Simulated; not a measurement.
# SrF2, a composed functional: a self-consistent calculation at fixed positions

Program: an electronic-structure code (development build), plane waves with its own PAW datasets. The cell is strained, with displaced atoms. It was generated, and needn't be a real material.

## Input

Lengths are in Å, energies in eV and positions fractional. Keys for the starting density, mixing and convergence are left out.

```yaml
crystal:
  lattice:
    - [-0.002275, 2.922305, 2.920974]
    - [2.927494, -0.006544, 2.925242]
    - [2.930264, 2.929345, -0.009314]
  atoms:
    - { symbol: Sr, position: [0.059394, 0.029626, 0.94835] }
    - { symbol: F, position: [0.228506, 0.228656, 0.259515] }
    - { symbol: F, position: [0.77365, 0.740458, 0.758627] }
kpoints:
  mp_grid: { grid: [5, 5, 5], shift: [0.0, 0.0, 0.5] }
magnetization:
  spin_polarized: false
scf:
  occupations: { method: cold, width: 0.0275 }
  lower_state_search: "off"
hamiltonian:
  pseudopotentials: { kind: paw }
  xc: { exchange: rpbe, correlation: lda }
basis:
  ecutwfc: 420
```

## Result

- Free energy: -5239.8629 eV per cell, -1746.6210 eV per atom (its zero depends on the PAW datasets)
- Energy extrapolated to zero smearing: -5239.8629 eV per cell
- Valence electrons: 24
- k-points at the start of the run: 63
- Spin: not polarised

Electrons near each atom are the smooth valence density's integral over a sphere (radii in Å: Sr 1.40, F 0.96). The spheres may overlap, only waves up to 11 Å⁻¹ are summed, and the values aren't ionic charges.

| Atom | Electrons |
|---|---|
| Sr 1 | 8.09 |
| F 2 | 6.77 |
| F 3 | 6.76 |

Long-wave Fourier components of the smooth valence density, as the integral over the cell of the density times exp(-iG·r), in electrons:

| h k l | d, Å | Re | Im |
|---|---|---|---|
| 0 0 1 | 3.389 | 5.07 | 1.70 |
| 0 1 0 | 3.385 | 5.72 | -0.93 |
| 1 0 0 | 3.379 | 6.68 | -1.95 |
| 1 1 1 | 3.375 | 3.13 | -1.29 |
| 0 1 1 | 2.930 | -6.53 | 0.19 |
| 1 0 1 | 2.929 | -6.38 | 0.48 |
| 1 1 0 | 2.928 | -6.96 | -3.42 |
| 0 1 -1 | 2.075 | 10.5 | 0.04 |
| 1 0 -1 | 2.073 | 10.3 | -1.23 |
| 1 1 2 | 2.072 | 10.8 | 0.04 |
| 1 -1 0 | 2.071 | 10.8 | -1.34 |
| 1 2 1 | 2.069 | 10.4 | 0.03 |
| 2 1 1 | 2.066 | 10.0 | -1.23 |
| 1 0 2 | 1.769 | 0.65 | 0.56 |

This state isn't known to be the ground state.
